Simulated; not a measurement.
# Ni2Sn2F12, PBE: a self-consistent calculation at fixed positions

Program: an electronic-structure code (development build), plane waves with its own PAW datasets. The cell matches entry 1537436 of the Crystallography Open Database, at 1.010 times its volume per atom.

## Input

Lengths are in Å, energies in eV and positions fractional. Keys for the starting density, mixing and convergence are left out.

```yaml
crystal:
  lattice:
    - [2.58475572, 1.4923051, 4.60326331]
    - [-2.58475572, 1.4923051, 4.60326331]
    - [0.0, -5.96924048, 9.20652661]
  atoms:
    - { symbol: Ni, position: [0.5, 0.5, 0.25] }
    - { symbol: Ni, position: [0.5, 0.5, 0.75] }
    - { symbol: Sn, position: [0.0, 0.0, 0.0] }
    - { symbol: Sn, position: [0.0, 0.0, 0.5] }
    - { symbol: F, position: [0.421, 0.809, 0.0095] }
    - { symbol: F, position: [0.421, 0.809, 0.5095] }
    - { symbol: F, position: [0.019, 0.421, 0.4045] }
    - { symbol: F, position: [0.019, 0.421, 0.9045] }
    - { symbol: F, position: [0.809, 0.019, 0.2105] }
    - { symbol: F, position: [0.809, 0.019, 0.7105] }
    - { symbol: F, position: [0.579, 0.191, 0.4905] }
    - { symbol: F, position: [0.579, 0.191, 0.9905] }
    - { symbol: F, position: [0.981, 0.579, 0.0955] }
    - { symbol: F, position: [0.981, 0.579, 0.5955] }
    - { symbol: F, position: [0.191, 0.981, 0.2895] }
    - { symbol: F, position: [0.191, 0.981, 0.7895] }
kpoints:
  mp_grid: { grid: [4, 4, 2], shift: [0.0, 0.0, 0.0] }
magnetization:
  spin_polarized: true
scf:
  occupations: { method: fermi_dirac }
hamiltonian:
  pseudopotentials: { kind: paw }
  xc: pbe
basis:
  ecutwfc: 420
```

## Result

- Free energy: -33425.4297 eV per cell, -2089.0894 eV per atom (its zero depends on the PAW datasets)
- Energy extrapolated to zero smearing: -33425.4274 eV per cell
- Valence electrons: 148
- k-points at the start of the run: 20
- Spin: collinear
- Total spin moment of the cell: about 4.0 μB

Electrons near each atom are the smooth valence density's integral over a sphere (radii in Å: Ni 1.38, Sn 1.40, F 0.96). The spheres may overlap, only waves up to 11 Å⁻¹ are summed, and the values aren't ionic charges. The spin moments are the program's own, from other spheres that don't overlap.

| Atom | Electrons | Spin moment, μB |
|---|---|---|
| Ni 1 | 16.47 | 1.71 |
| Ni 2 | 16.47 | 1.71 |
| Sn 3 | 12.96 | 0.00 |
| Sn 4 | 12.96 | 0.00 |
| F 5 | 6.69 | 0.04 |
| F 6 | 6.69 | 0.04 |
| F 7 | 6.69 | 0.04 |
| F 8 | 6.69 | 0.04 |
| F 9 | 6.69 | 0.04 |
| F 10 | 6.69 | 0.04 |
| F 11 | 6.69 | 0.04 |
| F 12 | 6.69 | 0.04 |
| F 13 | 6.69 | 0.04 |
| F 14 | 6.69 | 0.04 |
| F 15 | 6.69 | 0.04 |
| F 16 | 6.69 | 0.04 |

Long-wave Fourier components of the smooth valence density, as its integral over the cell times exp(-iG·r), in electrons:

| h k l | d, Å | Re | Im |
|---|---|---|---|
| 1 1 2 | 4.603 | -9.43 | 0.00 |
| 1 0 0 | 4.259 | 1.84 | 0.00 |
| 0 1 0 | 4.259 | 1.84 | 0.00 |
| 0 0 2 | 4.259 | 1.84 | 0.00 |
| 0 1 2 | 3.756 | 39.5 | 0.00 |
| 1 0 2 | 3.756 | 39.5 | 0.00 |
| 1 1 0 | 3.756 | 39.5 | 0.00 |
| 1 1 4 | 2.734 | 47.4 | 0.00 |
| 1 2 2 | 2.734 | 47.4 | 0.00 |
| 2 1 2 | 2.734 | 47.4 | 0.00 |
| 1 -1 0 | 2.585 | 12.5 | 0.00 |
| 1 0 -2 | 2.585 | 12.5 | 0.00 |
| 0 1 -2 | 2.585 | 12.5 | 0.00 |
| 1 2 4 | 2.351 | -19.7 | 0.00 |

This state isn't known to be the ground state.
